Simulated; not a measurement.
# Co2B2Nd, PBE: a self-consistent calculation at fixed positions

Program: an electronic-structure code (development build), plane waves with its own PAW datasets. The cell is disordered. It was generated, and needn't be a real material.

## Input

Lengths are in Å, energies in eV and positions fractional. Keys for the starting density, mixing and convergence are left out.

```yaml
crystal:
  lattice:
    - [4.030934, 0.175779, 0.133585]
    - [0.028554, 4.317987, 0.335941]
    - [-0.318352, -0.249332, 3.616342]
  atoms:
    - { symbol: Co, position: [0.569462, 0.733811, 0.344995] }
    - { symbol: Co, position: [0.474552, 0.234175, 0.186598] }
    - { symbol: B, position: [0.606641, 0.368816, 0.69468] }
    - { symbol: B, position: [0.979573, 0.175285, 0.14389] }
    - { symbol: Nd, position: [0.087638, 0.681195, 0.827095] }
kpoints:
  mp_grid: { grid: [5, 4, 5], shift: [0.0, 0.5, 0.5] }
magnetization:
  spin_polarized: false
scf:
  occupations: { method: fermi_dirac }
  lower_state_search: "off"
hamiltonian:
  pseudopotentials: { kind: paw }
  xc: pbe
basis:
  ecutwfc: 420
```

## Result

- Free energy: -17892.3604 eV per cell, -3578.4721 eV per atom (its zero depends on the PAW datasets)
- Energy extrapolated to zero smearing: -17892.1307 eV per cell
- Valence electrons: 54
- k-points at the start of the run: 50
- Spin: not polarised

Electrons near each atom are the smooth valence density's integral over a sphere (radii in Å: Co 1.39, B 1.15, Nd 1.40). The spheres may overlap, only waves up to 11 Å⁻¹ are summed, and the values aren't ionic charges.

| Atom | Electrons |
|---|---|
| Co 1 | 17.11 |
| Co 2 | 17.57 |
| B 3 | 2.94 |
| B 4 | 2.71 |
| Nd 5 | 11.92 |

Long-wave Fourier components of the smooth valence density, as its integral over the cell times exp(-iG·r), in electrons:

| h k l | d, Å | Re | Im |
|---|---|---|---|
| 0 1 0 | 4.325 | -4.49 | 5.18 |
| 1 0 0 | 4.025 | -19.0 | 0.50 |
| 0 0 1 | 3.633 | 1.90 | -16.6 |
| 1 1 0 | 3.028 | -4.52 | 5.89 |
| 1 -1 0 | 2.871 | 2.58 | -5.19 |
| 0 1 1 | 2.797 | -5.27 | -12.9 |
| 1 0 -1 | 2.778 | 0.39 | -27.9 |
| 0 1 -1 | 2.766 | 6.46 | -5.89 |
| 1 0 1 | 2.622 | 8.90 | 16.8 |
| 1 1 -1 | 2.368 | 4.55 | 5.17 |
| 1 -1 -1 | 2.308 | -5.50 | -1.26 |
| 1 1 1 | 2.286 | -1.95 | 17.4 |
| 1 -1 1 | 2.201 | -3.27 | -17.3 |
| 0 2 0 | 2.162 | -22.7 | -6.81 |

This state isn't known to be the ground state.
